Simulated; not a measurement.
# S8GeFeCr4, a composed functional: a self-consistent calculation at fixed positions

Program: an electronic-structure code (development build), plane waves with its own PAW datasets. The cell is a known structure type with other elements put in, at an estimated volume. It was generated, and needn't be a real material.

## Input

Lengths are in Å, energies in eV and positions fractional. Keys for the starting density, mixing and convergence are left out.

```yaml
crystal:
  lattice:
    - [0.0, 5.066397, 5.066397]
    - [5.066397, 0.0, 5.066397]
    - [5.066397, 5.066397, 0.0]
  atoms:
    - { symbol: S, position: [0.6148, 0.6148, 0.6148] }
    - { symbol: S, position: [0.1556, 0.6148, 0.6148] }
    - { symbol: S, position: [0.6148, 0.6148, 0.1556] }
    - { symbol: S, position: [0.6148, 0.1556, 0.6148] }
    - { symbol: S, position: [0.1317, 0.1317, 0.1317] }
    - { symbol: S, position: [0.6049, 0.1317, 0.1317] }
    - { symbol: S, position: [0.1317, 0.1317, 0.6049] }
    - { symbol: S, position: [0.1317, 0.6049, 0.1317] }
    - { symbol: Ge, position: [0.75, 0.75, 0.75] }
    - { symbol: Fe, position: [0.0, 0.0, 0.0] }
    - { symbol: Cr, position: [0.3749, 0.3749, 0.3749] }
    - { symbol: Cr, position: [0.8753, 0.3749, 0.3749] }
    - { symbol: Cr, position: [0.3749, 0.3749, 0.8753] }
    - { symbol: Cr, position: [0.3749, 0.8753, 0.3749] }
kpoints:
  mp_grid: { grid: [3, 3, 3], shift: [0.0, 0.0, 0.0] }
magnetization:
  spin_polarized: false
scf:
  occupations: { method: fermi_dirac }
  lower_state_search: "off"
hamiltonian:
  pseudopotentials: { kind: paw }
  xc: { exchange: r2scan, correlation: pbesol }
basis:
  ecutwfc: 500
```

## Result

- Free energy: -29615.6753 eV per cell, -2115.4054 eV per atom (its zero depends on the PAW datasets)
- Energy extrapolated to zero smearing: -29615.3357 eV per cell
- Valence electrons: 134
- k-points at the start of the run: 4
- Spin: not polarised

Electrons near each atom are the smooth valence density's integral over a sphere (radii in Å: S 1.32, Ge 1.40, Fe 1.40, Cr 1.40). The spheres may overlap, only waves up to 11 Å⁻¹ are summed, and the values aren't ionic charges.

| Atom | Electrons |
|---|---|
| S 1 | 5.45 |
| S 2 | 5.45 |
| S 3 | 5.45 |
| S 4 | 5.45 |
| S 5 | 5.43 |
| S 6 | 5.43 |
| S 7 | 5.43 |
| S 8 | 5.43 |
| Ge 9 | 12.88 |
| Fe 10 | 15.60 |
| Cr 11 | 13.26 |
| Cr 12 | 13.26 |
| Cr 13 | 13.26 |
| Cr 14 | 13.26 |

Long-wave Fourier components of the smooth valence density, as its integral over the cell times exp(-iG·r), in electrons:

| h k l | d, Å | Re | Im |
|---|---|---|---|
| 0 0 1 | 5.850 | -5.15 | -7.38 |
| 0 1 0 | 5.850 | -5.15 | -7.38 |
| 1 0 0 | 5.850 | -5.15 | -7.38 |
| 1 1 1 | 5.850 | -5.15 | 7.38 |
| 0 1 1 | 5.066 | 2.87 | 0.00 |
| 1 0 1 | 5.066 | 2.87 | 0.00 |
| 1 1 0 | 5.066 | 2.87 | 0.00 |
| 0 1 -1 | 3.583 | 23.0 | 0.00 |
| 1 0 -1 | 3.583 | 23.0 | 0.00 |
| 1 1 2 | 3.583 | 23.0 | 0.00 |
| 1 2 1 | 3.583 | 23.0 | 0.00 |
| 1 -1 0 | 3.583 | 23.0 | 0.00 |
| 2 1 1 | 3.583 | 23.0 | 0.00 |
| 0 1 2 | 3.055 | 24.4 | -22.7 |

This state isn't known to be the ground state.
